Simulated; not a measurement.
# NaS, r2SCAN: a self-consistent calculation at fixed positions

Program: an electronic-structure code (development build), plane waves with its own PAW datasets. The cell is a known structure type with other elements put in, at an estimated volume. It was generated, and needn't be a real material.

## Input

Lengths are in Å, energies in eV and positions fractional. Keys for the starting density, mixing and convergence are left out.

```yaml
crystal:
  lattice:
    - [0.0, 2.706995, 2.706995]
    - [2.706995, 0.0, 2.706995]
    - [2.706995, 2.706995, 0.0]
  atoms:
    - { symbol: Na, position: [0.0, 0.0, 0.0] }
    - { symbol: S, position: [0.25, 0.25, 0.25] }
kpoints:
  mp_grid: { grid: [6, 6, 6], shift: [0.0, 0.0, 0.0] }
magnetization:
  spin_polarized: false
scf:
  occupations: { method: fermi_dirac }
  lower_state_search: "off"
hamiltonian:
  pseudopotentials: { kind: paw }
  xc: r2scan
basis:
  ecutwfc: 500
```

## Result

- Free energy: -2393.8233 eV per cell, -1196.9116 eV per atom (its zero depends on the PAW datasets)
- Energy extrapolated to zero smearing: -2393.7668 eV per cell
- Valence electrons: 15
- k-points at the start of the run: 16
- Spin: not polarised

Electrons near each atom are the smooth valence density's integral over a sphere (radii in Å: Na 1.40, S 1.32). The spheres may overlap, only waves up to 11 Å⁻¹ are summed, and the values aren't ionic charges.

| Atom | Electrons |
|---|---|
| Na 1 | 8.90 |
| S 2 | 5.23 |

Long-wave Fourier components of the smooth valence density, as its integral over the cell times exp(-iG·r), in electrons:

| h k l | d, Å | Re | Im |
|---|---|---|---|
| 0 0 1 | 3.126 | 6.75 | -2.83 |
| 0 1 0 | 3.126 | 6.75 | -2.83 |
| 1 0 0 | 3.126 | 6.75 | -2.83 |
| 1 1 1 | 3.126 | 6.75 | 2.83 |
| 0 1 1 | 2.707 | 4.25 | 0.00 |
| 1 0 1 | 2.707 | 4.25 | 0.00 |
| 1 1 0 | 2.707 | 4.25 | 0.00 |
| 0 1 -1 | 1.914 | 5.78 | 0.00 |
| 1 0 -1 | 1.914 | 5.78 | 0.00 |
| 1 1 2 | 1.914 | 5.78 | 0.00 |
| 1 2 1 | 1.914 | 5.78 | 0.00 |
| 1 -1 0 | 1.914 | 5.78 | 0.00 |
| 2 1 1 | 1.914 | 5.78 | 0.00 |
| 0 1 2 | 1.632 | 4.43 | 0.15 |

This state isn't known to be the ground state.
